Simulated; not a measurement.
# S2Hg2Cu2, r2SCAN with spin-orbit coupling: a self-consistent calculation at fixed positions

Program: an electronic-structure code (development build), plane waves with its own PAW datasets. The cell is a known structure type with other elements put in, at an estimated volume. It was generated, and needn't be a real material.

## Input

Lengths are in Å, energies in eV and positions fractional. Keys for the starting density, mixing and convergence are left out.

```yaml
crystal:
  lattice:
    - [4.097788, 0.0, 0.0]
    - [0.0, 4.097788, 0.0]
    - [0.0, 0.0, 6.81632]
  atoms:
    - { symbol: S, position: [0.25, 0.25, 0.723] }
    - { symbol: S, position: [0.75, 0.75, 0.277] }
    - { symbol: Hg, position: [0.25, 0.25, 0.151] }
    - { symbol: Hg, position: [0.75, 0.75, 0.849] }
    - { symbol: Cu, position: [0.75, 0.25, 0.5] }
    - { symbol: Cu, position: [0.25, 0.75, 0.5] }
kpoints:
  mp_grid: { grid: [5, 5, 3], shift: [0.5, 0.5, 0.0] }
magnetization:
  noncollinear: true
  spin_orbit: true
scf:
  occupations: { method: fermi_dirac, width: 0.0509 }
hamiltonian:
  pseudopotentials: { kind: paw_fr }
  xc: r2scan
basis:
  ecutwfc: 500
```

## Result

- Free energy: -42675.2866 eV per cell, -7112.5478 eV per atom (its zero depends on the PAW datasets)
- Energy extrapolated to zero smearing: -42675.2751 eV per cell
- Valence electrons: 90
- k-points at the start of the run: 12
- Spin: spinor wavefunctions, with every site's spin moment under 0.01 μB

Electrons near each atom are the smooth valence density's integral over a sphere (radii in Å: S 1.32, Hg 1.40, Cu 1.40). The spheres may overlap, only waves up to 11 Å⁻¹ are summed, and the values aren't ionic charges.

| Atom | Electrons |
|---|---|
| S 1 | 5.26 |
| S 2 | 5.26 |
| Hg 3 | 18.51 |
| Hg 4 | 18.51 |
| Cu 5 | 18.28 |
| Cu 6 | 18.28 |

Long-wave Fourier components of the smooth valence density, as its integral over the cell times exp(-iG·r), in electrons:

| h k l | d, Å | Re | Im |
|---|---|---|---|
| 0 0 1 | 6.816 | -16.4 | 0.00 |
| 0 1 1 | 3.512 | -16.4 | 0.00 |
| 0 1 -1 | 3.512 | 16.4 | 0.00 |
| 1 0 1 | 3.512 | -16.4 | 0.00 |
| 1 0 -1 | 3.512 | 16.4 | 0.00 |
| 0 0 2 | 3.408 | 15.9 | 0.00 |
| 1 1 0 | 2.898 | -0.52 | 0.00 |
| 1 -1 0 | 2.898 | 0.52 | 0.00 |
| 1 1 1 | 2.667 | -40.0 | 0.00 |
| 1 1 -1 | 2.667 | -40.0 | 0.00 |
| 1 -1 1 | 2.667 | 40.0 | 0.00 |
| 1 -1 -1 | 2.667 | 40.0 | 0.00 |
| 0 1 2 | 2.620 | -22.2 | 0.00 |
| 0 1 -2 | 2.620 | 22.2 | 0.00 |

This state isn't known to be the ground state.
